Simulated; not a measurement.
# Si2Ge2S2, HSE06: a self-consistent calculation at fixed positions

Program: an electronic-structure code (development build), plane waves with its own PAW datasets. The cell is a known structure type with other elements put in, at an estimated volume. It was generated, and needn't be a real material.

## Input

Lengths are in Å, energies in eV and positions fractional. Keys for the starting density, mixing and convergence are left out.

```yaml
crystal:
  lattice:
    - [4.318104, 0.0, 0.0]
    - [-2.159052, 3.739592, 0.0]
    - [0.0, 0.0, 7.015497]
  atoms:
    - { symbol: Si, position: [0.3333, 0.6667, 0.059] }
    - { symbol: Si, position: [0.6666, 0.3333, 0.559] }
    - { symbol: Ge, position: [0.3333, 0.6667, 0.444] }
    - { symbol: Ge, position: [0.6666, 0.3333, 0.944] }
    - { symbol: S, position: [0.0, 0.0, 0.247] }
    - { symbol: S, position: [0.0, 0.0, 0.747] }
kpoints:
  mp_grid: { grid: [3, 3, 2], shift: [0, 0, 0] }
magnetization:
  spin_polarized: false
scf:
  occupations: { method: cold, width: 0.2868 }
hamiltonian:
  pseudopotentials: { kind: paw }
  xc: hse06
basis:
  ecutwfc: 420
```

## Result

The hybrid ran on the mesh above. Its free energy and density were then corrected to a 5×5×3 mesh, by adding the change that a PBE run showed between the two meshes.

- Free energy: -11666.1069 eV per cell, -1944.3511 eV per atom (its zero depends on the PAW datasets)
- Valence electrons: 48
- k-points at the start of the run: 8
- Spin: not polarised

Electrons near each atom are the smooth valence density's integral over a sphere (radii in Å: Si 1.40, Ge 1.40, S 1.32). The spheres may overlap, only waves up to 11 Å⁻¹ are summed, and the values aren't ionic charges.

| Atom | Electrons |
|---|---|
| Si 1 | 3.05 |
| Si 2 | 3.05 |
| Ge 3 | 12.75 |
| Ge 4 | 12.75 |
| S 5 | 5.11 |
| S 6 | 5.11 |

Long-wave Fourier components of the smooth valence density, as its integral over the cell times exp(-iG·r), in electrons:

| h k l | d, Å | Re | Im |
|---|---|---|---|
| 0 1 0 | 3.740 | -5.30 | 0.00 |
| 1 0 0 | 3.740 | -5.31 | 0.00 |
| 1 -1 0 | 3.740 | -5.31 | 0.00 |
| 0 0 2 | 3.508 | 11.7 | 11.3 |
| 0 1 1 | 3.300 | 6.81 | -14.4 |
| 0 1 -1 | 3.300 | -6.81 | -14.4 |
| 1 0 1 | 3.300 | -6.81 | 14.4 |
| 1 0 -1 | 3.300 | 6.80 | 14.4 |
| 1 -1 1 | 3.300 | 6.81 | -14.4 |
| 1 -1 -1 | 3.300 | -6.80 | -14.4 |
| 0 1 2 | 2.558 | -10.7 | -5.42 |
| 0 1 -2 | 2.558 | -10.7 | 5.42 |
| 1 0 2 | 2.558 | -10.7 | -5.43 |
| 1 0 -2 | 2.558 | -10.7 | 5.42 |

This state isn't known to be the ground state.
